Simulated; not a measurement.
# Pd2Tm, PBE: a self-consistent calculation at fixed positions

Program: an electronic-structure code (development build), plane waves with its own PAW datasets. The cell is a known structure type with other elements put in, then strained and with its atoms displaced. It was generated, and needn't be a real material.

## Input

Lengths are in Å, energies in eV and positions fractional. Keys for the starting density, mixing and convergence are left out.

```yaml
crystal:
  lattice:
    - [-0.012023, 3.519573, -0.002448]
    - [3.516608, -0.012023, 0.00481]
    - [1.746421, 1.756763, -4.311929]
  atoms:
    - { symbol: Pd, position: [0.334014, 0.385231, 0.369688] }
    - { symbol: Pd, position: [0.715475, 0.560006, 0.739047] }
    - { symbol: Tm, position: [0.016566, 0.912263, 0.01404] }
kpoints:
  mp_grid: { grid: [6, 6, 4], shift: [0.5, 0.0, 0.0] }
magnetization:
  spin_polarized: false
scf:
  occupations: { method: fermi_dirac }
  lower_state_search: "off"
hamiltonian:
  pseudopotentials: { kind: paw }
  xc: pbe
basis:
  ecutwfc: 420
```

## Result

- Free energy: -26857.9942 eV per cell, -8952.6647 eV per atom (its zero depends on the PAW datasets)
- Energy extrapolated to zero smearing: -26857.7745 eV per cell
- Valence electrons: 59
- k-points at the start of the run: 72
- Spin: not polarised

Electrons near each atom are the smooth valence density's integral over a sphere (radii in Å: Pd 1.40, Tm 1.40). The spheres may overlap, only waves up to 11 Å⁻¹ are summed, and the values aren't ionic charges.

| Atom | Electrons |
|---|---|
| Pd 1 | 17.42 |
| Pd 2 | 17.49 |
| Tm 3 | 21.20 |

Long-wave Fourier components of the smooth valence density, as its integral over the cell times exp(-iG·r), in electrons:

| h k l | d, Å | Re | Im |
|---|---|---|---|
| 0 0 1 | 4.313 | 7.74 | 2.21 |
| 1 0 1 | 3.260 | 0.69 | 5.28 |
| 0 1 0 | 3.260 | -6.83 | 5.02 |
| 1 0 0 | 3.257 | 7.48 | -0.32 |
| 0 1 1 | 3.253 | 11.4 | 7.95 |
| 1 -1 0 | 2.496 | 25.9 | -13.5 |
| 1 1 1 | 2.479 | 31.0 | -1.18 |
| 0 1 -1 | 2.229 | 22.5 | 14.5 |
| 1 0 2 | 2.228 | 22.9 | -15.4 |
| 1 0 -1 | 2.225 | 29.7 | 2.97 |
| 0 1 2 | 2.223 | 26.4 | -3.45 |
| 1 -1 1 | 2.163 | 12.3 | -10.9 |
| 1 -1 -1 | 2.158 | -3.85 | -6.92 |
| 0 0 2 | 2.156 | 3.51 | 4.97 |

This state isn't known to be the ground state.
